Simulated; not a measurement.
# Cu6Pt2, r2SCAN: a self-consistent calculation at fixed positions

Program: an electronic-structure code (development build), plane waves with its own PAW datasets. The cell is a known structure type with other elements put in, at an estimated volume. It was generated, and needn't be a real material.

## Input

Lengths are in Å, energies in eV and positions fractional. Keys for the starting density, mixing and convergence are left out.

```yaml
crystal:
  lattice:
    - [5.09839763, 0.0, 0.0]
    - [0.0, 4.12808519, 0.0]
    - [0.0, 0.0, 4.46003397]
  atoms:
    - { symbol: Cu, position: [0.25, 0.0, 0.833] }
    - { symbol: Cu, position: [0.75, 0.0, 0.833] }
    - { symbol: Cu, position: [0.75, 0.5, 0.167] }
    - { symbol: Cu, position: [0.25, 0.5, 0.167] }
    - { symbol: Pt, position: [0.0, 0.0, 0.333] }
    - { symbol: Pt, position: [0.5, 0.5, 0.667] }
    - { symbol: Cu, position: [0.0, 0.5, 0.667] }
    - { symbol: Cu, position: [0.5, 0.0, 0.333] }
kpoints:
  mp_grid: { grid: [4, 4, 4], shift: [0.0, 0.5, 0.0] }
magnetization:
  spin_polarized: false
scf:
  occupations: { method: gaussian, width: 0.0976 }
  lower_state_search: "off"
hamiltonian:
  pseudopotentials: { kind: paw }
  xc: r2scan
basis:
  ecutwfc: 500
```

## Result

- Free energy: -64861.7793 eV per cell, -8107.7224 eV per atom (its zero depends on the PAW datasets)
- Energy extrapolated to zero smearing: -64861.7699 eV per cell
- Valence electrons: 150
- k-points at the start of the run: 18
- Spin: not polarised

Electrons near each atom are the smooth valence density's integral over a sphere (radii in Å: Cu 1.40, Pt 1.40). The spheres may overlap, only waves up to 11 Å⁻¹ are summed, and the values aren't ionic charges.

| Atom | Electrons |
|---|---|
| Cu 1 | 19.03 |
| Cu 2 | 19.03 |
| Cu 3 | 19.03 |
| Cu 4 | 19.03 |
| Pt 5 | 17.40 |
| Pt 6 | 17.40 |
| Cu 7 | 19.04 |
| Cu 8 | 19.04 |

Long-wave Fourier components of the smooth valence density, as its integral over the cell times exp(-iG·r), in electrons:

| h k l | d, Å | Re | Im |
|---|---|---|---|
| 0 0 1 | 4.460 | 2.48 | 0.00 |
| 1 0 1 | 3.357 | 0.00 | 5.73 |
| 1 0 -1 | 3.357 | 0.00 | -5.73 |
| 1 1 0 | 3.208 | -6.90 | 0.00 |
| 1 -1 0 | 3.208 | -6.90 | 0.00 |
| 0 1 1 | 3.030 | 0.00 | 6.34 |
| 0 1 -1 | 3.030 | 0.00 | -6.34 |
| 1 1 1 | 2.604 | 4.19 | 0.00 |
| 1 1 -1 | 2.604 | 4.19 | 0.00 |
| 1 -1 1 | 2.604 | 4.19 | 0.00 |
| 1 -1 -1 | 2.604 | 4.19 | 0.00 |
| 2 0 0 | 2.549 | -8.54 | 0.00 |
| 0 0 2 | 2.230 | -45.0 | 0.00 |
| 2 0 1 | 2.213 | -44.2 | 0.00 |

This state isn't known to be the ground state.
